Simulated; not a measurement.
# Mn2O2, PBEsol +U: a self-consistent calculation at fixed positions

Program: an electronic-structure code (development build), plane waves with its own PAW datasets. The cell is a known structure type with other elements put in, at an estimated volume. It was generated, and needn't be a real material.

## Input

Lengths are in Å, energies in eV and positions fractional. Keys for the starting density, mixing and convergence are left out.

```yaml
crystal:
  lattice:
    - [4.49882699, 2.2494135, 2.2494135]
    - [2.2494135, 4.49882699, 2.2494135]
    - [2.2494135, 2.2494135, 4.49882699]
  atoms:
    - { symbol: Mn, position: [0.0, 0.0, 0.0], spin: 5.0 }
    - { symbol: Mn, position: [0.5, 0.5, 0.5], spin: -5.0 }
    - { symbol: O, position: [0.25, 0.25, 0.25] }
    - { symbol: O, position: [0.75, 0.75, 0.75] }
kpoints:
  mp_grid: { grid: [7, 7, 7], shift: [0.5, 0.5, 0.5] }
magnetization:
  spin_polarized: true
scf:
  occupations: { method: fermi_dirac }
hamiltonian:
  pseudopotentials: { kind: paw }
  xc: pbesol
  hubbard:
    projectors: all-electron-ortho-atomic
    sites: [{ species: Mn, l: d, u_eff: 3.81 }]
basis:
  ecutwfc: 420
```

## Result

- Free energy: -8857.4391 eV per cell, -2214.3598 eV per atom (its zero depends on the PAW datasets)
- Energy extrapolated to zero smearing: -8857.4391 eV per cell
- Valence electrons: 42
- k-points at the start of the run: 44
- Spin: collinear
- Total spin moment of the cell: about 0.0 μB

Electrons near each atom are the smooth valence density's integral over a sphere (radii in Å: Mn 1.40, O 0.95). The spheres may overlap, only waves up to 11 Å⁻¹ are summed, and the values aren't ionic charges. The spin moments are the program's own, from other spheres that don't overlap.

| Atom | Electrons | Spin moment, μB |
|---|---|---|
| Mn 1 | 14.08 | 4.25 |
| Mn 2 | 14.08 | -4.25 |
| O 3 | 5.64 | 0.00 |
| O 4 | 5.64 | 0.00 |

Long-wave Fourier components of the smooth valence density, as its integral over the cell times exp(-iG·r), in electrons:

| h k l | d, Å | Re | Im |
|---|---|---|---|
| 2 2 2 | 2.597 | 10.8 | 0.00 |
| 0 1 1 | 2.597 | 10.8 | 0.00 |
| 1 1 0 | 2.597 | 10.8 | 0.00 |
| 1 0 1 | 2.597 | 10.8 | 0.00 |
| 1 2 1 | 2.249 | 23.9 | 0.00 |
| 2 1 1 | 2.249 | 23.9 | 0.00 |
| 1 1 2 | 2.249 | 23.9 | 0.00 |
| 3 3 2 | 1.591 | 15.6 | 0.00 |
| 2 3 3 | 1.591 | 15.6 | 0.00 |
| 3 2 3 | 1.591 | 15.6 | 0.00 |
| 0 1 -1 | 1.591 | 15.6 | 0.00 |
| 1 0 -1 | 1.591 | 15.6 | 0.00 |
| 1 -1 0 | 1.591 | 15.6 | 0.00 |
| 3 3 4 | 1.356 | 6.23 | 0.00 |

This state isn't known to be the ground state.
